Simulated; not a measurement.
# Si2O6Na4, PBE: a self-consistent calculation at fixed positions

Program: an electronic-structure code (development build), plane waves with its own PAW datasets. The cell is a slab in vacuum. It was generated, and needn't be a real material.

## Input

Lengths are in Å, energies in eV and positions fractional. Keys for the starting density, mixing and convergence are left out.

```yaml
crystal:
  lattice:
    - [5.925343, 0.0, 0.0]
    - [-0.103992, -4.784156, 0.0]
    - [0.0, 0.0, 14.405903]
  atoms:
    - { symbol: Si, position: [0.903757, 0.418961, 0.179945] }
    - { symbol: Si, position: [0.591507, 0.947624, 0.173285] }
    - { symbol: O, position: [0.045604, 0.505749, 0.273695] }
    - { symbol: O, position: [0.450888, 0.008819, 0.088347] }
    - { symbol: O, position: [0.041688, 0.487588, 0.089635] }
    - { symbol: O, position: [0.462241, 0.998444, 0.274466] }
    - { symbol: Na, position: [0.075718, 0.002374, 0.300222] }
    - { symbol: Na, position: [0.41334, 0.48889, 0.066001] }
    - { symbol: Na, position: [0.075296, 0.994112, 0.064082] }
    - { symbol: Na, position: [0.401829, 0.500532, 0.2925] }
    - { symbol: O, position: [0.804653, 0.119356, 0.174661] }
    - { symbol: O, position: [0.681954, 0.605314, 0.175254] }
kpoints:
  mp_grid: { grid: [3, 4, 1], shift: [0.5, 0.5, 0.0] }
magnetization:
  spin_polarized: false
scf:
  occupations: { method: fermi_dirac }
  lower_state_search: "off"
hamiltonian:
  pseudopotentials: { kind: paw }
  xc: pbe
basis:
  ecutwfc: 420
```

## Result

- Free energy: -10631.8616 eV per cell, -885.9885 eV per atom (its zero depends on the PAW datasets)
- Energy extrapolated to zero smearing: -10631.8616 eV per cell
- Valence electrons: 80
- k-points at the start of the run: 6
- Spin: not polarised

Electrons near each atom are the smooth valence density's integral over a sphere (radii in Å: Si 1.40, O 0.95, Na 1.40). The spheres may overlap, only waves up to 11 Å⁻¹ are summed, and the values aren't ionic charges.

| Atom | Electrons |
|---|---|
| Si 1 | 8.13 |
| Si 2 | 8.05 |
| O 3 | 5.79 |
| O 4 | 5.89 |
| O 5 | 5.85 |
| O 6 | 5.75 |
| Na 7 | 8.32 |
| Na 8 | 8.42 |
| Na 9 | 8.37 |
| Na 10 | 8.44 |
| O 11 | 6.18 |
| O 12 | 5.98 |

Long-wave Fourier components of the smooth valence density, as its integral over the cell times exp(-iG·r), in electrons:

| h k l | d, Å | Re | Im |
|---|---|---|---|
| 0 0 1 | 14.406 | 28.2 | -59.5 |
| 0 0 2 | 7.203 | -19.2 | -24.4 |
| 1 0 0 | 5.924 | 0.33 | -8.94 |
| 1 0 1 | 5.479 | -4.28 | -1.18 |
| 1 0 -1 | 5.479 | 3.53 | -1.06 |
| 0 0 3 | 4.802 | 5.75 | -3.23 |
| 0 1 0 | 4.784 | -0.23 | -1.54 |
| 1 0 2 | 4.575 | 7.16 | -3.27 |
| 1 0 -2 | 4.575 | -6.38 | -5.27 |
| 0 1 1 | 4.540 | -1.27 | -0.70 |
| 0 1 -1 | 4.540 | 0.60 | -1.63 |
| 0 1 2 | 3.985 | -0.47 | 0.61 |
| 0 1 -2 | 3.985 | 2.17 | -1.14 |
| 1 -1 0 | 3.762 | 4.89 | 4.14 |

This state isn't known to be the ground state.
